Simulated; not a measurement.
# Al3NdAu2, a composed functional +U: a self-consistent calculation at fixed positions

Program: an electronic-structure code (development build), plane waves with its own PAW datasets. The cell is a known structure type with other elements put in, at an estimated volume. It was generated, and needn't be a real material.

## Input

Lengths are in Å, energies in eV and positions fractional. Keys for the starting density, mixing and convergence are left out.

```yaml
crystal:
  lattice:
    - [5.573183, 0.0, 0.0]
    - [-2.786592, 4.826521, 0.0]
    - [0.0, 0.0, 4.306462]
  symmetry: { detect: false, time_reversal: true }
  atoms:
    - { symbol: Al, position: [0.5, 0.0, 0.5] }
    - { symbol: Al, position: [0.5, 0.5, 0.5] }
    - { symbol: Al, position: [0.0, 0.5, 0.5] }
    - { symbol: Nd, position: [0.0, 0.0, 0.0] }
    - { symbol: Au, position: [0.3333, 0.6667, 0.0] }
    - { symbol: Au, position: [0.6666, 0.3333, 0.0] }
kpoints:
  mp_grid: { grid: [4, 4, 4], shift: [0.0, 0.0, 0.0] }
magnetization:
  spin_polarized: false
scf:
  occupations: { method: tetrahedron }
hamiltonian:
  pseudopotentials: { kind: paw }
  xc:
    exchange: { pbe: { weight: 1.0, kappa: 0.852, mu: 0.1297 } }
    correlation: { pbe: { weight: 1.0, beta: 0.0359 } }
  hubbard: { projectors: atomic, sites: [{ species: Nd, l: f, u_eff: 3.53 }] }
basis:
  ecutwfc: 420
```

## Result

- Free energy: -34887.4026 eV per cell, -5814.5671 eV per atom (its zero depends on the PAW datasets)
- Valence electrons: 61
- k-points at the start of the run: 36
- Spin: not polarised

Electrons near each atom are the smooth valence density's integral over a sphere (radii in Å: Al 1.40, Nd 1.40, Au 1.40). The spheres may overlap, only waves up to 11 Å⁻¹ are summed, and the values aren't ionic charges.

| Atom | Electrons |
|---|---|
| Al 1 | 2.21 |
| Al 2 | 2.21 |
| Al 3 | 2.21 |
| Nd 4 | 11.53 |
| Au 5 | 18.03 |
| Au 6 | 18.03 |

Eigenvalues of the Hubbard occupation matrices (for one spin):

- Nd 4 4f: 0.01 0.01 0.01 0.01 0.01 0.73 0.98

Long-wave Fourier components of the smooth valence density, as its integral over the cell times exp(-iG·r), in electrons:

| h k l | d, Å | Re | Im |
|---|---|---|---|
| 0 1 0 | 4.827 | -7.10 | 0.00 |
| 1 -1 0 | 4.827 | -7.11 | 0.00 |
| 1 0 0 | 4.827 | -7.11 | 0.00 |
| 0 0 1 | 4.306 | 34.9 | 0.00 |
| 0 1 1 | 3.213 | -4.63 | 0.00 |
| 0 1 -1 | 3.213 | -4.63 | 0.00 |
| 1 -1 1 | 3.213 | -4.64 | 0.00 |
| 1 -1 -1 | 3.213 | -4.64 | 0.00 |
| 1 0 1 | 3.213 | -4.64 | 0.00 |
| 1 0 -1 | 3.213 | -4.64 | 0.00 |
| 1 -2 0 | 2.787 | 27.4 | 0.01 |
| 1 1 0 | 2.787 | 27.4 | 0.01 |
| 2 -1 0 | 2.787 | 27.4 | 0.01 |
| 0 2 0 | 2.413 | -4.38 | 0.00 |

This state isn't known to be the ground state.
